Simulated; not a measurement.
# Mo2Cu2O8, a composed functional: a self-consistent calculation at fixed positions

Program: an electronic-structure code (development build), plane waves with its own PAW datasets. The cell is a known structure type with other elements put in, at an estimated volume. It was generated, and needn't be a real material.

## Input

Lengths are in Å, energies in eV and positions fractional. Keys for the starting density, mixing and convergence are left out.

```yaml
crystal:
  lattice:
    - [4.66748106, 0.0, 0.0]
    - [0.72463891, 5.74421321, 0.0]
    - [-0.20866867, -0.12442008, 4.83586894]
  atoms:
    - { symbol: Mo, position: [0.02117, 0.17347, 0.25421] }
    - { symbol: Mo, position: [0.97883, 0.82653, 0.74579] }
    - { symbol: Cu, position: [0.4953, 0.6601, 0.2453] }
    - { symbol: Cu, position: [0.5047, 0.3399, 0.7547] }
    - { symbol: O, position: [0.249, 0.3519, 0.4239] }
    - { symbol: O, position: [0.751, 0.6481, 0.5761] }
    - { symbol: O, position: [0.2162, 0.8811, 0.4276] }
    - { symbol: O, position: [0.7838, 0.1189, 0.5724] }
    - { symbol: O, position: [0.7362, 0.3801, 0.097] }
    - { symbol: O, position: [0.2638, 0.6199, 0.903] }
    - { symbol: O, position: [0.779, 0.9073, 0.0502] }
    - { symbol: O, position: [0.221, 0.0927, 0.9498] }
kpoints:
  mp_grid: { grid: [4, 3, 4], shift: [0.5, 0.5, 0.5] }
magnetization:
  spin_polarized: false
scf:
  occupations: { method: fermi_dirac }
  lower_state_search: "off"
hamiltonian:
  pseudopotentials: { kind: paw }
  xc: { exchange: { rpw86: 0.29, pbe: 0.71 }, correlation: pbe }
basis:
  ecutwfc: 420
```

## Result

- Free energy: -27752.7848 eV per cell, -2312.7321 eV per atom (its zero depends on the PAW datasets)
- Energy extrapolated to zero smearing: -27752.7028 eV per cell
- Valence electrons: 114
- k-points at the start of the run: 24
- Spin: not polarised

Electrons near each atom are the smooth valence density's integral over a sphere (radii in Å: Mo 1.40, Cu 1.40, O 0.95). The spheres may overlap, only waves up to 11 Å⁻¹ are summed, and the values aren't ionic charges.

| Atom | Electrons |
|---|---|
| Mo 1 | 14.12 |
| Mo 2 | 14.12 |
| Cu 3 | 18.93 |
| Cu 4 | 18.93 |
| O 5 | 5.77 |
| O 6 | 5.77 |
| O 7 | 5.77 |
| O 8 | 5.77 |
| O 9 | 5.75 |
| O 10 | 5.75 |
| O 11 | 5.74 |
| O 12 | 5.74 |

Long-wave Fourier components of the smooth valence density, as the integral over the cell of the density times exp(-iG·r), in electrons:

| h k l | d, Å | Re | Im |
|---|---|---|---|
| 0 1 0 | 5.742 | -5.28 | 0.00 |
| 0 0 1 | 4.836 | 0.28 | 0.00 |
| 1 0 0 | 4.627 | -9.44 | 0.00 |
| 1 1 0 | 3.843 | 27.6 | 0.00 |
| 0 1 -1 | 3.747 | -7.61 | 0.00 |
| 0 1 1 | 3.653 | 7.59 | 0.00 |
| 1 0 -1 | 3.411 | 1.10 | 0.00 |
| 1 -1 0 | 3.403 | 28.5 | 0.00 |
| 1 0 1 | 3.279 | -5.40 | 0.00 |
| 1 1 -1 | 3.085 | 41.6 | 0.00 |
| 1 1 1 | 2.938 | -35.9 | 0.00 |
| 0 2 0 | 2.871 | -18.2 | 0.00 |
| 1 -1 -1 | 2.801 | -33.2 | 0.00 |
| 1 -1 1 | 2.765 | 31.7 | 0.00 |

This state isn't known to be the ground state.
